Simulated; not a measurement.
# SbNa, HSE06: a self-consistent calculation at fixed positions

Program: an electronic-structure code (development build), plane waves with its own PAW datasets. The cell is a known structure type with other elements put in, at an estimated volume. It was generated, and needn't be a real material.

## Input

Lengths are in Å, energies in eV and positions fractional. Keys for the starting density, mixing and convergence are left out.

```yaml
crystal:
  lattice:
    - [0.0, 3.039399, 3.039399]
    - [3.039399, 0.0, 3.039399]
    - [3.039399, 3.039399, 0.0]
  atoms:
    - { symbol: Sb, position: [0.0, 0.0, 0.0] }
    - { symbol: Na, position: [0.5, 0.5, 0.5] }
kpoints:
  mp_grid: { grid: [3, 3, 3], shift: [0, 0, 0] }
magnetization:
  spin_polarized: false
scf:
  occupations: { method: fermi_dirac, width: 0.0219 }
hamiltonian:
  pseudopotentials: { kind: paw }
  xc: hse06
basis:
  ecutwfc: 420
```

## Result

The hybrid ran on the mesh above. Its free energy and density were then corrected to a 5×5×5 mesh, by adding the change that a PBE run showed between the two meshes.

- Free energy: -7974.6305 eV per cell, -3987.3153 eV per atom (its zero depends on the PAW datasets)
- Valence electrons: 24
- k-points at the start of the run: 4
- Spin: not polarised

Electrons near each atom are the smooth valence density's integral over a sphere (radii in Å: Sb 1.40, Na 1.40). The spheres may overlap, only waves up to 11 Å⁻¹ are summed, and the values aren't ionic charges.

| Atom | Electrons |
|---|---|
| Sb 1 | 12.93 |
| Na 2 | 8.39 |

Long-wave Fourier components of the smooth valence density, as its integral over the cell times exp(-iG·r), in electrons:

| h k l | d, Å | Re | Im |
|---|---|---|---|
| 1 1 1 | 3.510 | 2.88 | 0.00 |
| 0 1 0 | 3.510 | 2.88 | 0.00 |
| 1 0 0 | 3.510 | 2.88 | 0.00 |
| 0 0 1 | 3.510 | 2.88 | 0.00 |
| 0 1 1 | 3.039 | 15.5 | 0.00 |
| 1 0 1 | 3.039 | 15.5 | 0.00 |
| 1 1 0 | 3.039 | 15.5 | 0.00 |
| 1 2 1 | 2.149 | 12.0 | 0.00 |
| 2 1 1 | 2.149 | 12.0 | 0.00 |
| 0 1 -1 | 2.149 | 12.0 | 0.00 |
| 1 0 -1 | 2.149 | 12.0 | 0.00 |
| 1 1 2 | 2.149 | 12.0 | 0.00 |
| 1 -1 0 | 2.149 | 12.0 | 0.00 |
| 0 1 2 | 1.833 | 0.29 | 0.00 |

This state isn't known to be the ground state.
